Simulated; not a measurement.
# Dy3O10H2, r2SCAN: a self-consistent calculation at fixed positions

Program: an electronic-structure code (development build), plane waves with its own PAW datasets. The cell is a known structure type with other elements put in, then strained and with its atoms displaced. It was generated, and needn't be a real material.

## Input

Lengths are in Å, energies in eV and positions fractional. Keys for the starting density, mixing and convergence are left out.

```yaml
crystal:
  lattice:
    - [3.758546, -1.714662, 4.455534]
    - [0.333514, 7.757512, -0.039594]
    - [-3.14907, -1.830896, 4.221755]
  atoms:
    - { symbol: Dy, position: [0.436284, 0.254406, 0.544643] }
    - { symbol: Dy, position: [0.569522, 0.744634, 0.455735] }
    - { symbol: O, position: [0.07283, 0.246356, 0.897839] }
    - { symbol: O, position: [0.936296, 0.749393, 0.110461] }
    - { symbol: H, position: [0.227168, 0.570314, 0.890117] }
    - { symbol: H, position: [0.765845, 0.429166, 0.116089] }
    - { symbol: O, position: [0.732513, 0.865383, 0.688494] }
    - { symbol: O, position: [0.276708, 0.136031, 0.306156] }
    - { symbol: O, position: [0.692856, 0.017386, 0.273903] }
    - { symbol: O, position: [0.296752, 0.973279, 0.731305] }
    - { symbol: O, position: [0.617259, 0.342087, 0.826976] }
    - { symbol: O, position: [0.384218, 0.669293, 0.181472] }
    - { symbol: Dy, position: [0.004273, 0.001444, 0.995415] }
    - { symbol: O, position: [0.303291, 0.55782, 0.687058] }
    - { symbol: O, position: [0.692913, 0.450792, 0.319724] }
kpoints:
  mp_grid: { grid: [3, 3, 4], shift: [0.0, 0.5, 0.5] }
magnetization:
  spin_polarized: false
scf:
  occupations: { method: gaussian, width: 0.0375 }
  lower_state_search: standard
hamiltonian:
  pseudopotentials: { kind: paw }
  xc: r2scan
basis:
  ecutwfc: 500
```

## Result

- Free energy: -37548.2048 eV per cell, -2503.2137 eV per atom (its zero depends on the PAW datasets)
- Energy extrapolated to zero smearing: -37548.2048 eV per cell
- Valence electrons: 122
- k-points at the start of the run: 18
- Spin: not polarised

Electrons near each atom are the smooth valence density's integral over a sphere (radii in Å: Dy 1.40, O 0.95, H 0.66). The spheres may overlap, only waves up to 11 Å⁻¹ are summed, and the values aren't ionic charges.

| Atom | Electrons |
|---|---|
| Dy 1 | 18.64 |
| Dy 2 | 18.70 |
| O 3 | 5.45 |
| O 4 | 5.40 |
| H 5 | 0.81 |
| H 6 | 0.83 |
| O 7 | 5.71 |
| O 8 | 5.70 |
| O 9 | 5.52 |
| O 10 | 5.57 |
| O 11 | 5.37 |
| O 12 | 5.36 |
| Dy 13 | 18.31 |
| O 14 | 5.68 |
| O 15 | 5.70 |

Long-wave Fourier components of the smooth valence density, as its integral over the cell times exp(-iG·r), in electrons:

| h k l | d, Å | Re | Im |
|---|---|---|---|
| 0 1 0 | 7.148 | 17.4 | 0.65 |
| 1 0 0 | 5.713 | -20.9 | -0.26 |
| 0 0 1 | 5.072 | -10.5 | 0.19 |
| 0 1 -1 | 4.894 | 2.74 | -0.97 |
| 1 -1 0 | 4.890 | 34.1 | -1.03 |
| 1 -1 1 | 4.554 | 5.38 | 0.27 |
| 1 0 1 | 4.314 | 58.7 | -0.63 |
| 1 1 0 | 4.131 | 5.59 | -0.62 |
| 0 1 1 | 3.649 | 22.1 | -0.29 |
| 0 2 0 | 3.574 | -11.6 | -0.21 |
| 1 -2 1 | 3.495 | -8.45 | 1.75 |
| 0 2 -1 | 3.455 | 40.1 | -0.94 |
| 1 0 -1 | 3.425 | 34.2 | -2.19 |
| 1 -2 0 | 3.295 | 45.0 | 0.54 |

This state isn't known to be the ground state.
